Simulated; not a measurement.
# Zr6Bi6, PBE: a self-consistent calculation at fixed positions

Program: an electronic-structure code (development build), plane waves with its own PAW datasets. The cell is strained, with displaced atoms. It was generated, and needn't be a real material.

## Input

Lengths are in Å, energies in eV and positions fractional. Keys for the starting density, mixing and convergence are left out.

```yaml
crystal:
  lattice:
    - [3.871438, 0.025133, -0.048806]
    - [1.900638, -5.472954, 0.043114]
    - [0.181222, 0.179607, -14.767199]
  atoms:
    - { symbol: Zr, position: [0.129449, 0.857973, 0.872682] }
    - { symbol: Zr, position: [0.897527, 0.150566, 0.385708] }
    - { symbol: Zr, position: [0.992958, 0.123267, 0.113728] }
    - { symbol: Zr, position: [0.086326, 0.841889, 0.61928] }
    - { symbol: Zr, position: [0.379837, 0.232193, 0.741414] }
    - { symbol: Zr, position: [0.615049, 0.794317, 0.254577] }
    - { symbol: Bi, position: [0.648657, 0.639492, 0.758886] }
    - { symbol: Bi, position: [0.278321, 0.377839, 0.247884] }
    - { symbol: Bi, position: [0.646824, 0.740134, 0.450365] }
    - { symbol: Bi, position: [0.345968, 0.277645, 0.9543] }
    - { symbol: Bi, position: [0.350451, 0.283006, 0.548295] }
    - { symbol: Bi, position: [0.708151, 0.715242, 0.039908] }
kpoints:
  mp_grid: { grid: [5, 4, 2], shift: [0.0, 0.5, 0.5] }
magnetization:
  spin_polarized: false
scf:
  occupations: { method: fermi_dirac }
  lower_state_search: "off"
hamiltonian:
  pseudopotentials: { kind: paw }
  xc: pbe
basis:
  ecutwfc: 420
```

## Result

- Free energy: -99485.3734 eV per cell, -8290.4478 eV per atom (its zero depends on the PAW datasets)
- Energy extrapolated to zero smearing: -99485.2543 eV per cell
- Valence electrons: 162
- k-points at the start of the run: 20
- Spin: not polarised

Electrons near each atom are the smooth valence density's integral over a sphere (radii in Å: Zr 1.40, Bi 1.40). The spheres may overlap, only waves up to 11 Å⁻¹ are summed, and the values aren't ionic charges.

| Atom | Electrons |
|---|---|
| Zr 1 | 10.06 |
| Zr 2 | 9.93 |
| Zr 3 | 9.93 |
| Zr 4 | 9.90 |
| Zr 5 | 9.97 |
| Zr 6 | 9.95 |
| Bi 7 | 13.22 |
| Bi 8 | 13.07 |
| Bi 9 | 12.98 |
| Bi 10 | 12.95 |
| Bi 11 | 12.97 |
| Bi 12 | 12.93 |

Long-wave Fourier components of the smooth valence density, as its integral over the cell times exp(-iG·r), in electrons:

| h k l | d, Å | Re | Im |
|---|---|---|---|
| 0 0 1 | 14.761 | -0.03 | 1.35 |
| 0 0 2 | 7.380 | 0.42 | 1.66 |
| 0 1 0 | 5.484 | 2.63 | 1.74 |
| 0 1 -1 | 5.182 | 4.65 | 1.86 |
| 0 1 1 | 5.101 | -6.26 | -0.68 |
| 0 0 3 | 4.920 | 0.95 | -1.03 |
| 0 1 -2 | 4.454 | 9.74 | -1.66 |
| 0 1 2 | 4.352 | 4.40 | -1.44 |
| 0 1 -3 | 3.707 | -11.7 | 0.68 |
| 0 0 4 | 3.690 | 20.4 | -1.71 |
| 1 0 0 | 3.664 | -13.1 | -5.05 |
| 1 1 0 | 3.636 | -21.8 | -0.70 |
| 0 1 3 | 3.619 | 10.0 | -3.89 |
| 1 0 1 | 3.583 | 14.2 | -7.37 |

This state isn't known to be the ground state.
